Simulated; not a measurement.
# Lu4N4, PBE: a self-consistent calculation at fixed positions

Program: an electronic-structure code (development build), plane waves with its own PAW datasets. The cell is strained, with displaced atoms. It was generated, and needn't be a real material.

## Input

Lengths are in Å, energies in eV and positions fractional. Keys for the starting density, mixing and convergence are left out.

```yaml
crystal:
  lattice:
    - [-4.898672, -0.044847, 0.05958]
    - [-0.05958, 0.015586, 4.793681]
    - [2.464393, 4.86128, 2.382636]
  atoms:
    - { symbol: Lu, position: [0.043734, 0.959377, 0.082966] }
    - { symbol: Lu, position: [0.456817, 0.463641, 0.041046] }
    - { symbol: Lu, position: [0.760112, 0.728402, 0.492378] }
    - { symbol: Lu, position: [0.250476, 0.252065, 0.454055] }
    - { symbol: "N", position: [0.773567, 0.231043, 0.532415] }
    - { symbol: "N", position: [0.265387, 0.767497, 0.514532] }
    - { symbol: "N", position: [0.032132, 0.510431, 0.031951] }
    - { symbol: "N", position: [0.485404, 0.00873, 0.976418] }
kpoints:
  mp_grid: { grid: [4, 4, 4], shift: [0.5, 0.0, 0.5] }
magnetization:
  spin_polarized: false
scf:
  occupations: { method: fermi_dirac }
  lower_state_search: "off"
hamiltonian:
  pseudopotentials: { kind: paw }
  xc: pbe
basis:
  ecutwfc: 420
```

## Result

- Free energy: -60476.2197 eV per cell, -7559.5275 eV per atom (its zero depends on the PAW datasets)
- Energy extrapolated to zero smearing: -60476.2191 eV per cell
- Valence electrons: 120
- k-points at the start of the run: 32
- Spin: not polarised

Electrons near each atom are the smooth valence density's integral over a sphere (radii in Å: Lu 1.40, N 1.02). The spheres may overlap, only waves up to 11 Å⁻¹ are summed, and the values aren't ionic charges.

| Atom | Electrons |
|---|---|
| Lu 1 | 23.24 |
| Lu 2 | 23.24 |
| Lu 3 | 23.01 |
| Lu 4 | 23.34 |
| N 5 | 4.79 |
| N 6 | 4.92 |
| N 7 | 5.01 |
| N 8 | 4.75 |

Long-wave Fourier components of the smooth valence density, as its integral over the cell times exp(-iG·r), in electrons:

| h k l | d, Å | Re | Im |
|---|---|---|---|
| 0 0 1 | 4.830 | -2.62 | -21.9 |
| 1 0 -1 | 4.401 | 6.07 | -5.83 |
| 1 0 0 | 4.335 | 1.32 | -12.4 |
| 0 1 1 | 4.305 | -2.90 | -3.47 |
| 0 1 0 | 4.282 | -2.11 | 0.33 |
| 1 1 0 | 3.468 | -2.15 | 7.51 |
| 1 -1 -1 | 3.384 | 0.43 | 14.8 |
| 1 1 -1 | 2.828 | 45.8 | 15.3 |
| 1 1 1 | 2.806 | 50.0 | 4.55 |
| 1 -1 -2 | 2.795 | 45.1 | 1.67 |
| 1 -1 0 | 2.749 | 50.0 | -9.85 |
| 1 0 -2 | 2.714 | -6.61 | 3.39 |
| 0 1 2 | 2.681 | 1.02 | -2.56 |
| 1 0 1 | 2.668 | -10.3 | -14.2 |

This state isn't known to be the ground state.
